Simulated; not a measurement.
# K4Co2Te4, a composed functional: a self-consistent calculation at fixed positions

Program: an electronic-structure code (development build), plane waves with its own PAW datasets. The cell is a known structure type with other elements put in, then strained and with its atoms displaced. It was generated, and needn't be a real material.

## Input

Lengths are in Å, energies in eV and positions fractional. Keys for the starting density, mixing and convergence are left out.

```yaml
crystal:
  lattice:
    - [6.814337, 0.083285, -0.104339]
    - [3.31878, -7.211682, -0.040991]
    - [0.091584, 0.009245, -6.137901]
  atoms:
    - { symbol: K, position: [0.776527, 0.437854, 0.743044] }
    - { symbol: K, position: [0.203524, 0.573795, 0.255791] }
    - { symbol: K, position: [0.421369, 0.172193, 0.728522] }
    - { symbol: K, position: [0.600592, 0.821452, 0.249686] }
    - { symbol: Co, position: [0.984378, 0.002713, 0.991251] }
    - { symbol: Co, position: [0.987904, 0.00938, 0.502644] }
    - { symbol: Te, position: [0.28191, 0.797697, 0.755217] }
    - { symbol: Te, position: [0.73521, 0.200209, 0.223821] }
    - { symbol: Te, position: [0.063555, 0.199091, 0.264887] }
    - { symbol: Te, position: [0.945211, 0.790725, 0.752464] }
kpoints:
  mp_grid: { grid: [2, 2, 2], shift: [0, 0, 0] }
magnetization:
  spin_polarized: false
scf:
  occupations: { method: gaussian, width: 0.0534 }
hamiltonian:
  pseudopotentials: { kind: paw }
  xc:
    exchange: pbe
    correlation: pbe
    exx: { coeff: 0.429, omega: 0.266 }
basis:
  ecutwfc: 420
```

## Result

The hybrid ran on the mesh above. Its free energy and density were then corrected to a 3×3×3 mesh, by adding the change that a PBE run showed between the two meshes.

- Free energy: -44350.3829 eV per cell, -4435.0383 eV per atom (its zero depends on the PAW datasets)
- Valence electrons: 134
- k-points at the start of the run: 8
- Spin: not polarised

Electrons near each atom are the smooth valence density's integral over a sphere (radii in Å: K 1.40, Co 1.39, Te 1.40). The spheres may overlap, only waves up to 11 Å⁻¹ are summed, and the values aren't ionic charges.

| Atom | Electrons |
|---|---|
| K 1 | 7.85 |
| K 2 | 7.84 |
| K 3 | 7.82 |
| K 4 | 7.82 |
| Co 5 | 17.22 |
| Co 6 | 17.07 |
| Te 7 | 14.54 |
| Te 8 | 14.70 |
| Te 9 | 14.68 |
| Te 10 | 14.61 |

Long-wave Fourier components of the smooth valence density, as its integral over the cell times exp(-iG·r), in electrons:

| h k l | d, Å | Re | Im |
|---|---|---|---|
| 0 1 0 | 7.252 | 42.1 | -0.21 |
| 1 0 0 | 6.223 | 44.1 | 3.39 |
| 0 0 1 | 6.136 | 0.05 | 1.35 |
| 1 1 0 | 6.108 | 44.1 | 1.07 |
| 0 1 -1 | 4.690 | 30.9 | 0.98 |
| 0 1 1 | 4.678 | -29.9 | 1.41 |
| 1 0 1 | 4.433 | 8.45 | 1.60 |
| 1 1 1 | 4.386 | -4.51 | 3.69 |
| 1 0 -1 | 4.308 | -9.45 | 3.99 |
| 1 1 -1 | 4.274 | 10.0 | 1.14 |
| 1 -1 0 | 3.988 | 13.3 | 3.32 |
| 1 2 0 | 3.898 | 15.4 | -1.12 |
| 0 2 0 | 3.626 | -7.85 | -4.34 |
| 2 1 0 | 3.405 | 27.7 | 4.79 |

This state isn't known to be the ground state.
